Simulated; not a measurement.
# Au5, a composed functional: a self-consistent calculation at fixed positions

Program: an electronic-structure code (development build), plane waves with its own PAW datasets. The cell is a slab in vacuum. It was generated, and needn't be a real material.

## Input

Lengths are in Å, energies in eV and positions fractional. Keys for the starting density, mixing and convergence are left out.

```yaml
crystal:
  lattice:
    - [2.816958, 0.0, 0.0]
    - [1.418765, 2.459484, 0.0]
    - [0.0, 0.0, 23.293045]
  atoms:
    - { symbol: Au, position: [0.138274, 0.208836, 0.052965] }
    - { symbol: Au, position: [0.412323, 0.559924, 0.145677] }
    - { symbol: Au, position: [0.94053, 0.694801, 0.269552] }
    - { symbol: Au, position: [0.196912, 0.981093, 0.367866] }
    - { symbol: Au, position: [0.545519, 0.319263, 0.453477] }
kpoints:
  mp_grid: { grid: [7, 7, 1], shift: [0.0, 0.0, 0.0] }
magnetization:
  spin_polarized: false
scf:
  occupations: { method: fermi_dirac }
  lower_state_search: "off"
hamiltonian:
  pseudopotentials: { kind: paw }
  xc: { exchange: r2scan, correlation: pbesol }
basis:
  ecutwfc: 500
```

## Result

- Free energy: -65885.6368 eV per cell, -13177.1274 eV per atom (its zero depends on the PAW datasets)
- Energy extrapolated to zero smearing: -65885.6050 eV per cell
- Valence electrons: 95
- k-points at the start of the run: 25
- Spin: not polarised

Electrons near each atom are the smooth valence density's integral over a sphere (radii in Å: Au 1.40). The spheres may overlap, only waves up to 11 Å⁻¹ are summed, and the values aren't ionic charges.

| Atom | Electrons |
|---|---|
| Au 1 | 17.97 |
| Au 2 | 17.99 |
| Au 3 | 17.93 |
| Au 4 | 18.24 |
| Au 5 | 18.11 |

Long-wave Fourier components of the smooth valence density, as its integral over the cell times exp(-iG·r), in electrons:

| h k l | d, Å | Re | Im |
|---|---|---|---|
| 0 0 1 | 23.293 | -3.76 | -59.1 |
| 0 0 2 | 11.646 | 5.57 | 3.79 |
| 0 0 3 | 7.764 | 2.36 | -29.3 |
| 0 0 4 | 5.823 | -5.65 | -3.38 |
| 0 0 5 | 4.659 | -5.86 | -14.9 |
| 0 0 6 | 3.882 | -5.20 | 6.95 |
| 0 0 7 | 3.328 | 8.05 | -8.07 |
| 0 0 8 | 2.912 | 4.66 | -12.4 |
| 0 0 9 | 2.588 | -17.8 | -29.7 |
| 0 1 0 | 2.459 | -4.21 | -4.26 |
| 1 1 0 | 2.449 | 8.08 | -0.41 |
| 0 1 1 | 2.446 | 1.73 | 3.43 |
| 0 1 -1 | 2.446 | -12.2 | -3.75 |
| 1 0 0 | 2.440 | 0.88 | -15.0 |

This state isn't known to be the ground state.
